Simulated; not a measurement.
# ScF6Rb2KH, PBE: a self-consistent calculation at fixed positions

Program: an electronic-structure code (development build), plane waves with its own PAW datasets. The cell is a crystal's, with a point defect. It was generated, and needn't be a real material.

## Input

Lengths are in Å, energies in eV and positions fractional. Keys for the starting density, mixing and convergence are left out.

```yaml
crystal:
  lattice:
    - [0.000198, 4.534277, 4.535676]
    - [4.539307, -0.001882, 4.537757]
    - [4.54069, 4.537741, -0.003266]
  atoms:
    - { symbol: Sc, position: [0.997026, 0.998291, 0.003989] }
    - { symbol: F, position: [0.784192, 0.216487, 0.217905] }
    - { symbol: F, position: [0.205667, 0.789446, 0.226078] }
    - { symbol: F, position: [0.224921, 0.780612, 0.776272] }
    - { symbol: F, position: [0.762937, 0.231664, 0.786019] }
    - { symbol: F, position: [0.224684, 0.222332, 0.774737] }
    - { symbol: F, position: [0.776725, 0.781492, 0.211735] }
    - { symbol: Rb, position: [0.25256, 0.236761, 0.258294] }
    - { symbol: Rb, position: [0.747126, 0.739687, 0.755695] }
    - { symbol: K, position: [0.50356, 0.491388, 0.491905] }
    - { symbol: H, position: [0.079279, 0.314791, 0.737483] }
kpoints:
  mp_grid: { grid: [4, 4, 4], shift: [0.0, 0.0, 0.0] }
magnetization:
  spin_polarized: false
scf:
  occupations: { method: fermi_dirac }
  lower_state_search: "off"
hamiltonian:
  pseudopotentials: { kind: paw }
  xc: pbe
total_charge: 2
basis:
  ecutwfc: 420
```

## Result

- Free energy: -15094.8446 eV per cell, -1372.2586 eV per atom (its zero depends on the PAW datasets)
- Energy extrapolated to zero smearing: -15094.6992 eV per cell
- Valence electrons: 79
- k-points at the start of the run: 36
- Spin: not polarised

Electrons near each atom are the smooth valence density's integral over a sphere (radii in Å: Sc 1.40, F 0.96, Rb 1.40, K 1.40, H 0.66). The spheres may overlap, only waves up to 11 Å⁻¹ are summed, and the values aren't ionic charges.

| Atom | Electrons |
|---|---|
| Sc 1 | 10.28 |
| F 2 | 6.63 |
| F 3 | 6.63 |
| F 4 | 6.60 |
| F 5 | 6.61 |
| F 6 | 6.87 |
| F 7 | 6.60 |
| Rb 8 | 7.40 |
| Rb 9 | 7.40 |
| K 10 | 7.87 |
| H 11 | 1.26 |

Long-wave Fourier components of the smooth valence density, as its integral over the cell times exp(-iG·r), in electrons:

| h k l | d, Å | Re | Im |
|---|---|---|---|
| 0 0 1 | 5.244 | 8.69 | -0.01 |
| 0 1 0 | 5.242 | 8.70 | -0.94 |
| 1 1 1 | 5.239 | 9.09 | -0.84 |
| 1 0 0 | 5.238 | 8.67 | 0.28 |
| 0 1 1 | 4.540 | 16.5 | -1.26 |
| 1 1 0 | 4.538 | 15.8 | -0.46 |
| 1 0 1 | 4.537 | 16.3 | 0.86 |
| 0 1 -1 | 3.211 | 10.9 | 2.32 |
| 1 0 -1 | 3.210 | 11.0 | 2.47 |
| 1 1 2 | 3.210 | 11.5 | 1.87 |
| 1 2 1 | 3.209 | 10.8 | 0.59 |
| 1 -1 0 | 3.209 | 11.4 | -1.80 |
| 2 1 1 | 3.207 | 11.2 | -1.24 |
| 0 1 2 | 2.738 | -0.05 | -0.97 |

This state isn't known to be the ground state.
